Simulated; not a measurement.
# Ho2B4P4, a composed functional: a self-consistent calculation at fixed positions

Program: an electronic-structure code (development build), plane waves with its own PAW datasets. The cell is a known structure type with other elements put in, at an estimated volume. It was generated, and needn't be a real material.

## Input

Lengths are in Å, energies in eV and positions fractional. Keys for the starting density, mixing and convergence are left out.

```yaml
crystal:
  lattice:
    - [5.958005, 0.0, 0.0]
    - [0.0, 5.958005, 0.0]
    - [0.0, 0.0, 3.944303]
  atoms:
    - { symbol: Ho, position: [0.0, 0.0, 0.0] }
    - { symbol: Ho, position: [0.5, 0.5, 0.0] }
    - { symbol: B, position: [0.3626, 0.8626, 0.5] }
    - { symbol: B, position: [0.1374, 0.3626, 0.5] }
    - { symbol: B, position: [0.6374, 0.1374, 0.5] }
    - { symbol: B, position: [0.8626, 0.6374, 0.5] }
    - { symbol: P, position: [0.162, 0.662, 0.5] }
    - { symbol: P, position: [0.338, 0.162, 0.5] }
    - { symbol: P, position: [0.838, 0.338, 0.5] }
    - { symbol: P, position: [0.662, 0.838, 0.5] }
kpoints:
  mp_grid: { grid: [3, 3, 5], shift: [0.5, 0.5, 0.5] }
magnetization:
  spin_polarized: false
scf:
  occupations: { method: fermi_dirac }
  lower_state_search: "off"
hamiltonian:
  pseudopotentials: { kind: paw }
  xc: { exchange: { slater: 0.25, rpbe: 0.75 }, correlation: lyp }
basis:
  ecutwfc: 420
```

## Result

- Free energy: -26089.9321 eV per cell, -2608.9932 eV per atom (its zero depends on the PAW datasets)
- Energy extrapolated to zero smearing: -26089.3570 eV per cell
- Valence electrons: 74
- k-points at the start of the run: 9
- Spin: not polarised

Electrons near each atom are the smooth valence density's integral over a sphere (radii in Å: Ho 1.40, B 1.15, P 1.39). The spheres may overlap, only waves up to 11 Å⁻¹ are summed, and the values aren't ionic charges.

| Atom | Electrons |
|---|---|
| Ho 1 | 19.07 |
| Ho 2 | 19.07 |
| B 3 | 3.76 |
| B 4 | 3.76 |
| B 5 | 3.76 |
| B 6 | 3.76 |
| P 7 | 5.77 |
| P 8 | 5.77 |
| P 9 | 5.77 |
| P 10 | 5.77 |

Long-wave Fourier components of the smooth valence density, as its integral over the cell times exp(-iG·r), in electrons:

| h k l | d, Å | Re | Im |
|---|---|---|---|
| 1 1 0 | 4.213 | 25.9 | 0.00 |
| 1 -1 0 | 4.213 | 25.9 | 0.00 |
| 0 0 1 | 3.944 | 12.9 | 0.00 |
| 0 2 0 | 2.979 | 22.9 | 0.00 |
| 2 0 0 | 2.979 | 22.9 | 0.00 |
| 1 1 1 | 2.879 | 30.6 | 0.00 |
| 1 1 -1 | 2.879 | 30.6 | 0.00 |
| 1 -1 1 | 2.879 | 30.6 | 0.00 |
| 1 -1 -1 | 2.879 | 30.6 | 0.00 |
| 1 2 0 | 2.664 | -0.43 | 0.00 |
| 1 -2 0 | 2.664 | 0.43 | 0.00 |
| 2 1 0 | 2.664 | 0.43 | 0.00 |
| 2 -1 0 | 2.664 | -0.43 | 0.00 |
| 0 2 1 | 2.377 | 25.1 | 0.00 |

This state isn't known to be the ground state.
